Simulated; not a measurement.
# Cr8Ta4, r2SCAN with spin-orbit coupling: a self-consistent calculation at fixed positions

Program: an electronic-structure code (development build), plane waves with its own PAW datasets. The cell is strained, with displaced atoms. It was generated, and needn't be a real material.

## Input

Lengths are in Å, energies in eV and positions fractional. Keys for the starting density, mixing and convergence are left out.

```yaml
crystal:
  lattice:
    - [4.766885, -0.029173, 0.004959]
    - [-2.408707, 4.149017, -0.016426]
    - [0.008117, -0.026361, 7.817445]
  atoms:
    - { symbol: Cr, position: [0.844879, 0.663018, 0.252598] }
    - { symbol: Cr, position: [0.163133, 0.827074, 0.751106] }
    - { symbol: Cr, position: [0.334148, 0.165365, 0.244405] }
    - { symbol: Cr, position: [0.154991, 0.327082, 0.754824] }
    - { symbol: Cr, position: [0.819292, 0.183658, 0.2495] }
    - { symbol: Cr, position: [0.64801, 0.809563, 0.741049] }
    - { symbol: Ta, position: [0.341094, 0.662434, 0.066243] }
    - { symbol: Ta, position: [0.667691, 0.327907, 0.566205] }
    - { symbol: Ta, position: [0.331309, 0.680023, 0.430575] }
    - { symbol: Ta, position: [0.676372, 0.345885, 0.941094] }
    - { symbol: Cr, position: [0.991863, 0.002427, 0.001292] }
    - { symbol: Cr, position: [0.001949, 0.992525, 0.503311] }
kpoints:
  mp_grid: { grid: [5, 4, 3], shift: [0.5, 0.0, 0.0] }
magnetization:
  noncollinear: true
  spin_orbit: true
scf:
  occupations: { method: methfessel_paxton, width: 0.0355 }
hamiltonian:
  pseudopotentials: { kind: paw_fr }
  xc: r2scan
basis:
  ecutwfc: 500
```

## Result

- Free energy: -66733.5593 eV per cell, -5561.1299 eV per atom (its zero depends on the PAW datasets)
- Energy extrapolated to zero smearing: -66733.5592 eV per cell
- Valence electrons: 164
- k-points at the start of the run: 31
- Spin: spinor wavefunctions, with every site's spin moment under 0.01 μB

Electrons near each atom are the smooth valence density's integral over a sphere (radii in Å: Cr 1.40, Ta 1.40). The spheres may overlap, only waves up to 11 Å⁻¹ are summed, and the values aren't ionic charges.

| Atom | Electrons |
|---|---|
| Cr 1 | 14.33 |
| Cr 2 | 14.25 |
| Cr 3 | 14.30 |
| Cr 4 | 14.26 |
| Cr 5 | 14.31 |
| Cr 6 | 14.26 |
| Ta 7 | 11.44 |
| Ta 8 | 11.42 |
| Ta 9 | 11.43 |
| Ta 10 | 11.44 |
| Cr 11 | 14.22 |
| Cr 12 | 14.21 |

Long-wave Fourier components of the smooth valence density, as its integral over the cell times exp(-iG·r), in electrons:

| h k l | d, Å | Re | Im |
|---|---|---|---|
| 0 0 1 | 7.817 | 0.34 | -0.56 |
| 1 -1 0 | 4.152 | 12.4 | -1.70 |
| 0 1 0 | 4.134 | 13.2 | 0.91 |
| 1 0 0 | 4.108 | 15.6 | 0.79 |
| 0 0 2 | 3.909 | -20.3 | -1.86 |
| 1 -1 1 | 3.674 | -7.85 | 4.18 |
| 0 1 -1 | 3.665 | 6.88 | -1.77 |
| 1 -1 -1 | 3.659 | 10.4 | -1.63 |
| 0 1 1 | 3.644 | -10.0 | -2.13 |
| 1 0 -1 | 3.639 | -7.24 | -0.79 |
| 1 0 1 | 3.634 | 7.56 | 0.64 |
| 1 -1 2 | 2.853 | 3.33 | -0.39 |
| 0 1 -2 | 2.850 | 3.42 | 1.39 |
| 1 -1 -2 | 2.839 | 2.78 | 2.37 |

This state isn't known to be the ground state.
